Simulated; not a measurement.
# Cd2H4O4, a composed functional: a self-consistent calculation at fixed positions

Program: an electronic-structure code (development build), plane waves with its own PAW datasets. The cell is disordered. It was generated, and needn't be a real material.

## Input

Lengths are in Å, energies in eV and positions fractional. Keys for the starting density, mixing and convergence are left out.

```yaml
crystal:
  lattice:
    - [4.37889, 0.820477, 0.537212]
    - [0.125367, 5.506003, 0.319389]
    - [-0.201122, 0.838297, 4.523162]
  atoms:
    - { symbol: Cd, position: [0.910737, 0.031426, 0.72598] }
    - { symbol: Cd, position: [0.395812, 0.688047, 0.240242] }
    - { symbol: H, position: [0.916081, 0.668263, 0.108134] }
    - { symbol: H, position: [0.486537, 0.335764, 0.969061] }
    - { symbol: H, position: [0.125097, 0.593448, 0.708718] }
    - { symbol: O, position: [0.830977, 0.454231, 0.917802] }
    - { symbol: O, position: [0.349958, 0.28307, 0.655682] }
    - { symbol: O, position: [0.200104, 0.269279, 0.254032] }
    - { symbol: H, position: [0.927743, 0.491979, 0.402851] }
    - { symbol: O, position: [0.635042, 0.077666, 0.244204] }
kpoints:
  mp_grid: { grid: [4, 4, 4], shift: [0.5, 0.0, 0.5] }
magnetization:
  spin_polarized: false
scf:
  occupations: { method: fermi_dirac }
  lower_state_search: "off"
hamiltonian:
  pseudopotentials: { kind: paw }
  xc: { exchange: { pbe: 0.57, slater: 0.43 }, correlation: vwn5 }
basis:
  ecutwfc: 420
```

## Result

- Free energy: -18768.9562 eV per cell, -1876.8956 eV per atom (its zero depends on the PAW datasets)
- Energy extrapolated to zero smearing: -18768.8977 eV per cell
- Valence electrons: 68
- k-points at the start of the run: 32
- Spin: not polarised

Electrons near each atom are the smooth valence density's integral over a sphere (radii in Å: Cd 1.40, H 0.66, O 0.95). The spheres may overlap, only waves up to 11 Å⁻¹ are summed, and the values aren't ionic charges.

| Atom | Electrons |
|---|---|
| Cd 1 | 18.43 |
| Cd 2 | 18.47 |
| H 3 | 0.49 |
| H 4 | 0.41 |
| H 5 | 0.44 |
| O 6 | 5.35 |
| O 7 | 5.36 |
| O 8 | 5.27 |
| H 9 | 0.47 |
| O 10 | 5.34 |

Long-wave Fourier components of the smooth valence density, as its integral over the cell times exp(-iG·r), in electrons:

| h k l | d, Å | Re | Im |
|---|---|---|---|
| 0 1 0 | 5.258 | 5.86 | -1.92 |
| 0 0 1 | 4.464 | 0.74 | -3.72 |
| 1 0 0 | 4.378 | -0.32 | -1.73 |
| 0 1 1 | 3.849 | 8.93 | 16.3 |
| 1 1 0 | 3.737 | 15.9 | 1.76 |
| 1 0 1 | 3.226 | -14.7 | 27.2 |
| 1 1 1 | 3.215 | -9.65 | -2.14 |
| 1 -1 0 | 3.085 | 6.27 | 19.9 |
| 0 1 -1 | 3.084 | -18.5 | -9.66 |
| 1 0 -1 | 3.034 | 14.6 | -18.0 |
| 1 -1 -1 | 2.647 | -14.4 | -16.4 |
| 0 2 0 | 2.629 | 0.97 | -12.3 |
| 1 1 -1 | 2.609 | 8.22 | -8.54 |
| 0 2 1 | 2.522 | -6.31 | 20.4 |

This state isn't known to be the ground state.
